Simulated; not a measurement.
# Sn3NiSr, a composed functional: a self-consistent calculation at fixed positions

Program: an electronic-structure code (development build), plane waves with its own PAW datasets. The cell is strained, with displaced atoms. It was generated, and needn't be a real material.

## Input

Lengths are in Å, energies in eV and positions fractional. Keys for the starting density, mixing and convergence are left out.

```yaml
crystal:
  lattice:
    - [-0.03903, 4.885197, 0.053848]
    - [4.653045, -0.03903, 0.064176]
    - [2.233355, 2.361284, -5.426066]
  atoms:
    - { symbol: Sn, position: [0.740115, 0.259351, 0.504512] }
    - { symbol: Sn, position: [0.220419, 0.773625, 0.483926] }
    - { symbol: Sn, position: [0.441918, 0.475219, 0.094676] }
    - { symbol: Ni, position: [0.65413, 0.610981, 0.682292] }
    - { symbol: Sr, position: [0.032782, 0.98228, 0.98744] }
kpoints:
  mp_grid: { grid: [3, 3, 2], shift: [0, 0, 0] }
magnetization:
  spin_polarized: false
scf:
  occupations: { method: cold, width: 0.011 }
hamiltonian:
  pseudopotentials: { kind: paw }
  xc:
    exchange: pbe
    correlation: pbe
    exx: [{ coeff: 0.295, omega: 0.593 }, { coeff: 0.12 }]
basis:
  ecutwfc: 420
```

## Result

The hybrid ran on the mesh above. Its free energy and density were then corrected to a 4×4×4 mesh, by adding the change that a PBE run showed between the two meshes.

- Free energy: -27471.7587 eV per cell, -5494.3517 eV per atom (its zero depends on the PAW datasets)
- Valence electrons: 70
- k-points at the start of the run: 10
- Spin: not polarised

Electrons near each atom are the smooth valence density's integral over a sphere (radii in Å: Sn 1.40, Ni 1.38, Sr 1.40). The spheres may overlap, only waves up to 11 Å⁻¹ are summed, and the values aren't ionic charges.

| Atom | Electrons |
|---|---|
| Sn 1 | 12.30 |
| Sn 2 | 12.22 |
| Sn 3 | 12.36 |
| Ni 4 | 18.04 |
| Sr 5 | 8.03 |

Long-wave Fourier components of the smooth valence density, as the integral over the cell of the density times exp(-iG·r), in electrons:

| h k l | d, Å | Re | Im |
|---|---|---|---|
| 0 0 1 | 5.482 | -12.8 | 8.26 |
| 1 0 0 | 4.499 | -11.2 | 8.04 |
| 1 0 1 | 4.424 | -14.6 | -12.4 |
| 0 1 0 | 4.325 | -15.1 | 9.09 |
| 0 1 1 | 4.240 | -6.93 | -9.48 |
| 1 -1 0 | 3.397 | 10.3 | -7.73 |
| 1 1 1 | 3.340 | 9.90 | 2.94 |
| 1 0 -1 | 2.958 | 13.2 | -5.45 |
| 0 1 -1 | 2.913 | 9.07 | 0.86 |
| 1 1 0 | 2.898 | 25.8 | -9.62 |
| 1 0 2 | 2.895 | 15.3 | 4.56 |
| 1 -1 1 | 2.893 | 24.5 | 13.4 |
| 1 -1 -1 | 2.882 | 16.2 | -3.34 |
| 0 1 2 | 2.836 | 12.0 | 9.88 |

This state isn't known to be the ground state. Spin polarisation was switched off, and a magnetic state may lie much lower.
